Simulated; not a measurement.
# O2S2La2Cu2, r2SCAN: a self-consistent calculation at fixed positions

Program: an electronic-structure code (development build), plane waves with its own PAW datasets. The cell matches entry 1532334 of the Crystallography Open Database, at 0.984 times its volume per atom.

## Input

Lengths are in Å, energies in eV and positions fractional. Keys for the starting density, mixing and convergence are left out.

```yaml
crystal:
  lattice:
    - [3.97448063, 0.0, 0.0]
    - [0.0, 3.97448063, 0.0]
    - [0.0, 0.0, 8.47103172]
  atoms:
    - { symbol: O, position: [0.25, 0.75, 0.0] }
    - { symbol: O, position: [0.75, 0.25, 0.0] }
    - { symbol: S, position: [0.25, 0.25, 0.661] }
    - { symbol: S, position: [0.75, 0.75, 0.339] }
    - { symbol: La, position: [0.25, 0.25, 0.1478] }
    - { symbol: La, position: [0.75, 0.75, 0.8522] }
    - { symbol: Cu, position: [0.25, 0.75, 0.5] }
    - { symbol: Cu, position: [0.75, 0.25, 0.5] }
kpoints:
  mp_grid: { grid: [5, 5, 2], shift: [0.0, 0.0, 0.5] }
magnetization:
  spin_polarized: false
scf:
  occupations: { method: fermi_dirac }
  lower_state_search: "off"
hamiltonian:
  pseudopotentials: { kind: paw }
  xc: r2scan
basis:
  ecutwfc: 500
```

## Result

- Free energy: -28753.5547 eV per cell, -3594.1943 eV per atom (its zero depends on the PAW datasets)
- Energy extrapolated to zero smearing: -28753.5547 eV per cell
- Valence electrons: 84
- k-points at the start of the run: 6
- Spin: not polarised

Electrons near each atom are the smooth valence density's integral over a sphere (radii in Å: O 0.95, S 1.32, La 1.40, Cu 1.40). The spheres may overlap, only waves up to 11 Å⁻¹ are summed, and the values aren't ionic charges.

| Atom | Electrons |
|---|---|
| O 1 | 5.78 |
| O 2 | 5.78 |
| S 3 | 5.49 |
| S 4 | 5.49 |
| La 5 | 8.31 |
| La 6 | 8.31 |
| Cu 7 | 18.63 |
| Cu 8 | 18.63 |

Long-wave Fourier components of the smooth valence density, as its integral over the cell times exp(-iG·r), in electrons:

| h k l | d, Å | Re | Im |
|---|---|---|---|
| 0 0 1 | 8.471 | -19.3 | 0.00 |
| 0 0 2 | 4.236 | 36.5 | 0.00 |
| 0 1 1 | 3.598 | -2.53 | 0.00 |
| 0 1 -1 | 3.598 | 2.53 | 0.00 |
| 1 0 1 | 3.598 | -2.53 | 0.00 |
| 1 0 -1 | 3.598 | 2.53 | 0.00 |
| 0 1 2 | 2.898 | -11.8 | 0.00 |
| 0 1 -2 | 2.898 | 11.8 | 0.00 |
| 1 0 2 | 2.898 | -11.8 | 0.00 |
| 1 0 -2 | 2.898 | 11.8 | 0.00 |
| 0 0 3 | 2.824 | -21.7 | 0.00 |
| 1 1 0 | 2.810 | 25.2 | 0.00 |
| 1 -1 0 | 2.810 | -25.2 | 0.00 |
| 1 1 1 | 2.667 | -20.8 | 0.00 |

This state isn't known to be the ground state.
